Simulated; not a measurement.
# Cu4Pb2Ga4, PBE with spin-orbit coupling: a self-consistent calculation at fixed positions

Program: an electronic-structure code (development build), plane waves with its own PAW datasets. The cell is a known structure type with other elements put in, at an estimated volume. It was generated, and needn't be a real material.

## Input

Lengths are in Å, energies in eV and positions fractional. Keys for the starting density, mixing and convergence are left out.

```yaml
crystal:
  lattice:
    - [4.478724, 4.515164, 0.0]
    - [4.478724, -4.515164, 0.0]
    - [4.436946, 0.0, -4.821585]
  atoms:
    - { symbol: Cu, position: [0.0, 0.0, 0.0] }
    - { symbol: Cu, position: [0.0, 0.0, 0.5] }
    - { symbol: Pb, position: [0.3725, 0.6275, 0.75] }
    - { symbol: Pb, position: [0.6275, 0.3725, 0.25] }
    - { symbol: Ga, position: [0.3541, 0.9875, 0.7899] }
    - { symbol: Ga, position: [0.0125, 0.6459, 0.7101] }
    - { symbol: Ga, position: [0.6459, 0.0125, 0.2101] }
    - { symbol: Ga, position: [0.9875, 0.3541, 0.2899] }
    - { symbol: Cu, position: [0.5, 0.0, 0.0] }
    - { symbol: Cu, position: [0.0, 0.5, 0.5] }
kpoints:
  mp_grid: { grid: [4, 4, 4], shift: [0.5, 0.5, 0.5] }
magnetization:
  noncollinear: true
  spin_orbit: true
scf:
  occupations: { method: fermi_dirac }
hamiltonian:
  pseudopotentials: { kind: paw_fr }
  xc: pbe
basis:
  ecutwfc: 420
```

## Result

- Free energy: -65511.5106 eV per cell, -6551.1511 eV per atom (its zero depends on the PAW datasets)
- Energy extrapolated to zero smearing: -65511.4291 eV per cell
- Valence electrons: 156
- k-points at the start of the run: 20
- Spin: spinor wavefunctions, with every site's spin moment under 0.01 μB

Electrons near each atom are the smooth valence density's integral over a sphere (radii in Å: Cu 1.40, Pb 1.40, Ga 1.40). The spheres may overlap, only waves up to 11 Å⁻¹ are summed, and the values aren't ionic charges.

| Atom | Electrons |
|---|---|
| Cu 1 | 18.92 |
| Cu 2 | 18.92 |
| Pb 3 | 12.31 |
| Pb 4 | 12.31 |
| Ga 5 | 12.88 |
| Ga 6 | 12.88 |
| Ga 7 | 12.88 |
| Ga 8 | 12.88 |
| Cu 9 | 18.94 |
| Cu 10 | 18.94 |

Long-wave Fourier components of the smooth valence density, as its integral over the cell times exp(-iG·r), in electrons:

| h k l | d, Å | Re | Im |
|---|---|---|---|
| 0 1 0 | 5.324 | 27.9 | 0.00 |
| 1 0 0 | 5.324 | 27.9 | 0.00 |
| 1 0 1 | 5.294 | -8.49 | 0.00 |
| 0 1 1 | 5.294 | 8.49 | 0.00 |
| 1 -1 0 | 4.515 | -29.5 | 0.00 |
| 1 -1 1 | 3.296 | 11.0 | 0.00 |
| 1 -1 -1 | 3.296 | -11.0 | 0.00 |
| 1 1 0 | 3.296 | -4.35 | 0.00 |
| 1 1 2 | 3.267 | 17.1 | 0.00 |
| 0 2 1 | 3.180 | 36.3 | 0.00 |
| 2 0 1 | 3.180 | -36.3 | 0.00 |
| 0 1 -1 | 2.876 | 60.9 | 0.00 |
| 1 0 -1 | 2.876 | -60.9 | 0.00 |
| 1 0 2 | 2.862 | 38.5 | 0.00 |

This state isn't known to be the ground state.
